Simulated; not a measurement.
# CoMn, PBE: a self-consistent calculation at fixed positions

Program: an electronic-structure code (development build), plane waves with its own PAW datasets. The cell is a known structure type with other elements put in, at an estimated volume. It was generated, and needn't be a real material.

## Input

Lengths are in Å, energies in eV and positions fractional. Keys for the starting density, mixing and convergence are left out.

```yaml
crystal:
  lattice:
    - [2.75283463, 0.0, 0.0]
    - [0.0, 2.75283463, 0.0]
    - [0.0, 0.0, 2.75283463]
  atoms:
    - { symbol: Co, position: [0.0, 0.0, 0.0], spin: 3, spin_axis: [1.0, 0.0, 0.0] }
    - { symbol: Mn, position: [0.5, 0.5, 0.5], spin: 4.5, spin_axis: [-0.5, 0.86602, 0.0] }
kpoints:
  mp_grid: { grid: [6, 6, 6], shift: [0.0, 0.0, 0.0] }
magnetization:
  noncollinear: true
  spin_orbit: false
scf:
  occupations: { method: methfessel_paxton, width: 0.1886 }
hamiltonian:
  pseudopotentials: { kind: paw }
  xc: pbe
basis:
  ecutwfc: 420
```

## Result

- Free energy: -9024.8325 eV per cell, -4512.4163 eV per atom (its zero depends on the PAW datasets)
- Energy extrapolated to zero smearing: -9024.8330 eV per cell
- Valence electrons: 32
- k-points at the start of the run: 20
- Spin: spinor wavefunctions
- Total spin moment of the cell: about (0.1, 4.0, 0.0) μB

Electrons near each atom are the smooth valence density's integral over a sphere (radii in Å: Co 1.39, Mn 1.40). The spheres may overlap, only waves up to 11 Å⁻¹ are summed, and the values aren't ionic charges. The spin moments are the program's own, under a smooth weight round each atom that overlaps its neighbours', so an atom can show some of a neighbour's spin and they needn't add up to the total.

| Atom | Electrons | Spin moment (x, y, z), μB |
|---|---|---|
| Co 1 | 17.32 | 0.04, 1.42, 0.00 |
| Mn 2 | 15.11 | 0.07, 2.59, 0.00 |

Long-wave Fourier components of the smooth valence density, as its integral over the cell times exp(-iG·r), in electrons:

| h k l | d, Å | Re | Im |
|---|---|---|---|
| 0 0 1 | 2.753 | 2.18 | 0.00 |
| 0 1 0 | 2.753 | 2.18 | 0.00 |
| 1 0 0 | 2.753 | 2.18 | 0.00 |
| 0 1 1 | 1.946 | 16.5 | 0.00 |
| 0 1 -1 | 1.946 | 16.5 | 0.00 |
| 1 0 1 | 1.946 | 16.5 | 0.00 |
| 1 0 -1 | 1.946 | 16.5 | 0.00 |
| 1 1 0 | 1.946 | 16.5 | 0.00 |
| 1 -1 0 | 1.946 | 16.5 | 0.00 |
| 1 1 1 | 1.589 | 1.90 | 0.00 |
| 1 1 -1 | 1.589 | 1.90 | 0.00 |
| 1 -1 1 | 1.589 | 1.90 | 0.00 |
| 1 -1 -1 | 1.589 | 1.90 | 0.00 |
| 0 0 2 | 1.376 | 10.8 | 0.00 |

This state isn't known to be the ground state.
